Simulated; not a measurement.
# Sr2Ga2H2Si2, a composed functional: a self-consistent calculation at fixed positions

Program: an electronic-structure code (development build), plane waves with its own PAW datasets. The cell is strained, with displaced atoms. It was generated, and needn't be a real material.

## Input

Lengths are in Å, energies in eV and positions fractional. Keys for the starting density, mixing and convergence are left out.

```yaml
crystal:
  lattice:
    - [6.28684, 3.644089, -0.199417]
    - [-2.101464, 3.654223, 0.014389]
    - [-0.127691, -0.053876, 5.038089]
  atoms:
    - { symbol: Sr, position: [0.004169, 0.993349, 0.995012] }
    - { symbol: Sr, position: [0.491938, 0.505814, 0.98838] }
    - { symbol: Ga, position: [0.334485, 0.015038, 0.549996] }
    - { symbol: Ga, position: [0.821554, 0.506358, 0.549844] }
    - { symbol: H, position: [0.317244, 0.009104, 0.893062] }
    - { symbol: H, position: [0.833785, 0.497798, 0.906688] }
    - { symbol: Si, position: [0.162643, 0.49945, 0.427452] }
    - { symbol: Si, position: [0.657663, 0.999654, 0.448817] }
kpoints:
  mp_grid: { grid: [2, 3, 2], shift: [0, 0, 0] }
magnetization:
  spin_polarized: false
scf:
  occupations: { method: fermi_dirac, width: 0.0425 }
hamiltonian:
  pseudopotentials: { kind: paw }
  xc: { exchange: pbe, correlation: pbe, exx: { coeff: 0.295 } }
basis:
  ecutwfc: 420
```

## Result

The hybrid ran on the mesh above. Its free energy and density were then corrected to a 3×4×4 mesh, by adding the change that a PBE run showed between the two meshes.

- Free energy: -15969.8042 eV per cell, -1996.2255 eV per atom (its zero depends on the PAW datasets)
- Valence electrons: 56
- k-points at the start of the run: 8
- Spin: not polarised

Electrons near each atom are the smooth valence density's integral over a sphere (radii in Å: Sr 1.40, Ga 1.40, H 0.66, Si 1.40). The spheres may overlap, only waves up to 11 Å⁻¹ are summed, and the values aren't ionic charges.

| Atom | Electrons |
|---|---|
| Sr 1 | 8.02 |
| Sr 2 | 8.03 |
| Ga 3 | 12.25 |
| Ga 4 | 12.17 |
| H 5 | 0.69 |
| H 6 | 0.68 |
| Si 7 | 3.30 |
| Si 8 | 3.37 |

Long-wave Fourier components of the smooth valence density, as its integral over the cell times exp(-iG·r), in electrons:

| h k l | d, Å | Re | Im |
|---|---|---|---|
| 1 0 0 | 7.258 | -0.85 | -0.30 |
| 0 0 1 | 5.032 | -10.3 | 6.67 |
| 1 0 -1 | 4.246 | 1.22 | -0.32 |
| 0 1 0 | 4.215 | -0.04 | -0.14 |
| 1 0 1 | 4.034 | 0.68 | -1.49 |
| 1 1 0 | 3.651 | -2.04 | -15.2 |
| 1 -1 0 | 3.639 | 0.33 | -16.5 |
| 2 0 0 | 3.629 | -2.37 | 14.9 |
| 0 1 1 | 3.243 | 0.09 | 0.85 |
| 0 1 -1 | 3.220 | -0.25 | 0.83 |
| 2 0 -1 | 3.023 | 25.3 | -8.57 |
| 1 -1 -1 | 2.997 | 10.2 | 14.8 |
| 1 1 -1 | 2.986 | 12.5 | 14.4 |
| 1 1 1 | 2.925 | 24.4 | 9.60 |

This state isn't known to be the ground state.
